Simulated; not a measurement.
# Fe2O2, PBE +U: a self-consistent calculation at fixed positions

Program: an electronic-structure code (development build), plane waves with its own PAW datasets. The cell is a known structure type with other elements put in, at an estimated volume. It was generated, and needn't be a real material.

## Input

Lengths are in Å, energies in eV and positions fractional. Keys for the starting density, mixing and convergence are left out.

```yaml
crystal:
  lattice:
    - [0.0, 1.980367, 1.980367]
    - [1.980367, 0.0, 1.980367]
    - [3.960734, 3.960734, 0.0]
  atoms:
    - { symbol: Fe, position: [0.0, 0.0, 0.0], spin: 4.0 }
    - { symbol: Fe, position: [0.0, 0.0, 0.5], spin: -4.0 }
    - { symbol: O, position: [0.5, 0.5, 0.25], spin: 0.0 }
    - { symbol: O, position: [0.5, 0.5, 0.75], spin: 0.0 }
kpoints:
  mp_grid: { grid: [8, 8, 4], shift: [0.0, 0.0, 0.5] }
magnetization:
  spin_polarized: true
scf:
  occupations: { method: fermi_dirac, width: 0.06 }
hamiltonian:
  pseudopotentials: { kind: paw }
  xc: pbe
  hubbard: { projectors: atomic, sites: [{ species: Fe, l: d, u_eff: 4.07 }] }
basis:
  ecutwfc: 420
```

## Result

- Free energy: -10088.8495 eV per cell, -2522.2124 eV per atom (its zero depends on the PAW datasets)
- Energy extrapolated to zero smearing: -10088.8495 eV per cell
- Valence electrons: 44
- k-points at the start of the run: 128 (the crystal's symmetry wasn't imposed)
- Spin: collinear
- Total spin moment of the cell: about 0.0 μB

Electrons near each atom are the smooth valence density's integral over a sphere (radii in Å: Fe 1.40, O 0.95). The spheres may overlap, only waves up to 11 Å⁻¹ are summed, and the values aren't ionic charges. The spin moments are the program's own, from other spheres that don't overlap.

| Atom | Electrons | Spin moment, μB |
|---|---|---|
| Fe 1 | 16.63 | 3.19 |
| Fe 2 | 16.63 | -3.19 |
| O 3 | 5.96 | 0.00 |
| O 4 | 5.96 | 0.00 |

Long-wave Fourier components of the smooth valence density, as its integral over the cell times exp(-iG·r), in electrons:

| h k l | d, Å | Re | Im |
|---|---|---|---|
| 0 0 2 | 2.287 | 11.6 | 0.00 |
| 0 1 0 | 2.287 | 11.9 | 0.00 |
| 1 0 0 | 2.287 | 11.9 | 0.00 |
| 1 1 2 | 2.287 | 11.9 | 0.00 |
| 0 1 2 | 1.980 | 22.9 | 0.00 |
| 1 0 2 | 1.980 | 22.9 | 0.00 |
| 1 1 0 | 1.980 | 22.9 | 0.00 |
| 0 1 -2 | 1.400 | 13.6 | 0.00 |
| 1 0 -2 | 1.400 | 13.6 | 0.00 |
| 1 1 4 | 1.400 | 13.6 | 0.00 |
| 1 2 2 | 1.400 | 14.2 | 0.00 |
| 1 -1 0 | 1.400 | 14.2 | 0.00 |
| 2 1 2 | 1.400 | 14.2 | 0.00 |
| 0 1 4 | 1.194 | 5.80 | 0.00 |

This state isn't known to be the ground state.
